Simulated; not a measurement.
# Au6Zn2, PBE: a self-consistent calculation at fixed positions

Program: an electronic-structure code (development build), plane waves with its own PAW datasets. The cell is a known structure type with other elements put in, at an estimated volume. It was generated, and needn't be a real material.

## Input

Lengths are in Å, energies in eV and positions fractional. Keys for the starting density, mixing and convergence are left out.

```yaml
crystal:
  lattice:
    - [0.0, 4.242666, 0.0]
    - [4.242666, 0.0, 0.0]
    - [2.121333, 2.121333, -8.400761]
  atoms:
    - { symbol: Au, position: [0.75, 0.25, 0.5] }
    - { symbol: Au, position: [0.25, 0.75, 0.5] }
    - { symbol: Au, position: [0.5, 0.0, 0.0] }
    - { symbol: Au, position: [0.0, 0.5, 0.0] }
    - { symbol: Au, position: [0.3745, 0.3745, 0.251] }
    - { symbol: Au, position: [0.6255, 0.6255, 0.749] }
    - { symbol: Zn, position: [0.12465, 0.12465, 0.7507] }
    - { symbol: Zn, position: [0.87535, 0.87535, 0.2493] }
kpoints:
  mp_grid: { grid: [5, 5, 2], shift: [0.5, 0.5, 0.0] }
magnetization:
  spin_polarized: false
scf:
  occupations: { method: fermi_dirac }
  lower_state_search: "off"
hamiltonian:
  pseudopotentials: { kind: paw }
  xc: pbe
basis:
  ecutwfc: 420
```

## Result

- Free energy: -85534.7042 eV per cell, -10691.8380 eV per atom (its zero depends on the PAW datasets)
- Energy extrapolated to zero smearing: -85534.6691 eV per cell
- Valence electrons: 138
- k-points at the start of the run: 18
- Spin: not polarised

Electrons near each atom are the smooth valence density's integral over a sphere (radii in Å: Au 1.40, Zn 1.40). The spheres may overlap, only waves up to 11 Å⁻¹ are summed, and the values aren't ionic charges.

| Atom | Electrons |
|---|---|
| Au 1 | 17.69 |
| Au 2 | 17.69 |
| Au 3 | 17.68 |
| Au 4 | 17.68 |
| Au 5 | 17.72 |
| Au 6 | 17.72 |
| Zn 7 | 10.96 |
| Zn 8 | 10.96 |

Long-wave Fourier components of the smooth valence density, as the integral over the cell of the density times exp(-iG·r), in electrons:

| h k l | d, Å | Re | Im |
|---|---|---|---|
| 0 0 1 | 8.401 | -0.13 | 0.00 |
| 0 0 2 | 4.200 | 9.86 | 0.00 |
| 0 1 0 | 4.114 | -6.75 | 0.00 |
| 0 1 1 | 4.114 | -6.75 | 0.00 |
| 1 0 0 | 4.114 | -6.75 | 0.00 |
| 1 0 1 | 4.114 | -6.75 | 0.00 |
| 0 1 2 | 3.382 | 5.87 | 0.00 |
| 0 1 -1 | 3.382 | 5.87 | 0.00 |
| 1 0 2 | 3.382 | 5.87 | 0.00 |
| 1 0 -1 | 3.382 | 5.87 | 0.00 |
| 1 1 1 | 3.000 | -6.63 | 0.00 |
| 1 -1 0 | 3.000 | -6.64 | 0.00 |
| 1 1 0 | 2.825 | -0.07 | 0.00 |
| 1 1 2 | 2.825 | -0.06 | 0.00 |

This state isn't known to be the ground state.
